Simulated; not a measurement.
# Cu4Ga2Bi2, r2SCAN with spin-orbit coupling: a self-consistent calculation at fixed positions

Program: an electronic-structure code (development build), plane waves with its own PAW datasets. The cell is a known structure type with other elements put in, at an estimated volume. It was generated, and needn't be a real material.

## Input

Lengths are in Å, energies in eV and positions fractional. Keys for the starting density, mixing and convergence are left out.

```yaml
crystal:
  lattice:
    - [3.403451, 4.118219, 0.0]
    - [3.403451, -4.118219, 0.0]
    - [-1.658118, 0.0, -5.025461]
  atoms:
    - { symbol: Cu, position: [0.961, 0.961, 0.462] }
    - { symbol: Cu, position: [0.551, 0.551, 0.472] }
    - { symbol: Cu, position: [0.173, 0.661, 0.124] }
    - { symbol: Cu, position: [0.661, 0.173, 0.124] }
    - { symbol: Ga, position: [0.12, 0.12, 0.0] }
    - { symbol: Ga, position: [0.641, 0.641, 0.022] }
    - { symbol: Bi, position: [0.505, 0.057, 0.58] }
    - { symbol: Bi, position: [0.057, 0.505, 0.58] }
kpoints:
  mp_grid: { grid: [4, 4, 4], shift: [0.5, 0.5, 0.0] }
magnetization:
  noncollinear: true
  spin_orbit: true
scf:
  occupations: { method: gaussian, width: 0.0215 }
hamiltonian:
  pseudopotentials: { kind: paw_fr }
  xc: r2scan
basis:
  ecutwfc: 500
```

## Result

- Free energy: -58846.4704 eV per cell, -7355.8088 eV per atom (its zero depends on the PAW datasets)
- Energy extrapolated to zero smearing: -58846.4699 eV per cell
- Valence electrons: 132
- k-points at the start of the run: 22
- Spin: spinor wavefunctions, with every site's spin moment under 0.01 μB

Electrons near each atom are the smooth valence density's integral over a sphere (radii in Å: Cu 1.40, Ga 1.40, Bi 1.40). The spheres may overlap, only waves up to 11 Å⁻¹ are summed, and the values aren't ionic charges.

| Atom | Electrons |
|---|---|
| Cu 1 | 18.59 |
| Cu 2 | 18.59 |
| Cu 3 | 18.51 |
| Cu 4 | 18.51 |
| Ga 5 | 11.86 |
| Ga 6 | 11.94 |
| Bi 7 | 12.94 |
| Bi 8 | 12.94 |

Long-wave Fourier components of the smooth valence density, as its integral over the cell times exp(-iG·r), in electrons:

| h k l | d, Å | Re | Im |
|---|---|---|---|
| 0 1 0 | 5.085 | -0.42 | 6.21 |
| 1 0 0 | 5.085 | -0.42 | 6.21 |
| 0 0 1 | 5.026 | -7.18 | -21.4 |
| 1 -1 0 | 4.118 | 1.42 | 0.00 |
| 0 1 -1 | 4.118 | -3.37 | -5.91 |
| 1 0 -1 | 4.118 | -3.37 | -5.91 |
| 1 1 0 | 3.232 | 23.4 | 11.9 |
| 1 1 -1 | 3.215 | -15.4 | 19.5 |
| 0 1 1 | 3.202 | 4.20 | -5.13 |
| 1 0 1 | 3.202 | 4.20 | -5.13 |
| 1 -1 1 | 3.185 | -17.9 | 5.84 |
| 1 -1 -1 | 3.185 | -17.9 | -5.84 |
| 0 2 0 | 2.542 | 19.3 | -45.7 |
| 2 0 0 | 2.542 | 19.3 | -45.7 |

This state isn't known to be the ground state.
